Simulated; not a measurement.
# S7Au2KIn, BLYP: a self-consistent calculation at fixed positions

Program: an electronic-structure code (development build), plane waves with its own PAW datasets. The cell is a crystal's, with a point defect. It was generated, and needn't be a real material.

## Input

Lengths are in Å, energies in eV and positions fractional. Keys for the starting density, mixing and convergence are left out.

```yaml
crystal:
  lattice:
    - [4.458806, 4.939392, 0.032176]
    - [4.504441, -4.979451, -0.116322]
    - [1.061412, -0.097416, -6.391246]
  atoms:
    - { symbol: S, position: [0.712917, 0.610278, 0.305581] }
    - { symbol: S, position: [0.36615, 0.288724, 0.67346] }
    - { symbol: S, position: [0.8993, 0.506553, 0.824956] }
    - { symbol: Au, position: [0.468673, 0.114256, 0.174257] }
    - { symbol: K, position: [0.888457, 0.085127, 0.527694] }
    - { symbol: Au, position: [0.97178, 0.652752, 0.103161] }
    - { symbol: S, position: [0.363772, 0.059994, 0.915719] }
    - { symbol: In, position: [0.493349, 0.486241, 0.008073] }
    - { symbol: S, position: [0.043982, 0.95133, 0.996966] }
    - { symbol: S, position: [0.18363, 0.530184, 0.264043] }
    - { symbol: S, position: [0.462672, 0.831319, 0.74742] }
kpoints:
  mp_grid: { grid: [3, 3, 3], shift: [0.0, 0.0, 0.0] }
magnetization:
  spin_polarized: false
scf:
  occupations: { method: fermi_dirac }
  lower_state_search: "off"
hamiltonian:
  pseudopotentials: { kind: paw }
  xc: blyp
basis:
  ecutwfc: 420
```

## Result

- Free energy: -39848.4654 eV per cell, -3622.5878 eV per atom (its zero depends on the PAW datasets)
- Energy extrapolated to zero smearing: -39848.3565 eV per cell
- Valence electrons: 102
- k-points at the start of the run: 14
- Spin: not polarised

Electrons near each atom are the smooth valence density's integral over a sphere (radii in Å: S 1.32, Au 1.40, K 1.40, In 1.40). The spheres may overlap, only waves up to 11 Å⁻¹ are summed, and the values aren't ionic charges.

| Atom | Electrons |
|---|---|
| S 1 | 5.64 |
| S 2 | 5.33 |
| S 3 | 5.29 |
| Au 4 | 18.24 |
| K 5 | 7.79 |
| Au 6 | 19.06 |
| S 7 | 6.49 |
| In 8 | 11.46 |
| S 9 | 5.84 |
| S 10 | 5.75 |
| S 11 | 5.30 |

Long-wave Fourier components of the smooth valence density, as its integral over the cell times exp(-iG·r), in electrons:

| h k l | d, Å | Re | Im |
|---|---|---|---|
| 0 1 0 | 6.607 | -5.02 | 1.46 |
| 1 0 0 | 6.580 | -7.07 | -2.57 |
| 0 0 1 | 6.379 | 31.7 | -17.5 |
| 0 1 1 | 4.974 | -6.97 | 12.3 |
| 1 -1 0 | 4.958 | -2.88 | -27.5 |
| 1 0 1 | 4.853 | -3.77 | -6.24 |
| 1 1 0 | 4.414 | -16.4 | 15.9 |
| 1 0 -1 | 4.349 | -6.12 | -6.13 |
| 0 1 -1 | 4.281 | -12.4 | 5.31 |
| 1 -1 -1 | 3.971 | 12.0 | -33.7 |
| 1 1 1 | 3.965 | 6.91 | 21.2 |
| 1 -1 1 | 3.860 | -17.8 | -18.2 |
| 1 1 -1 | 3.368 | -22.5 | -3.87 |
| 0 2 0 | 3.303 | 14.6 | -28.1 |

This state isn't known to be the ground state.
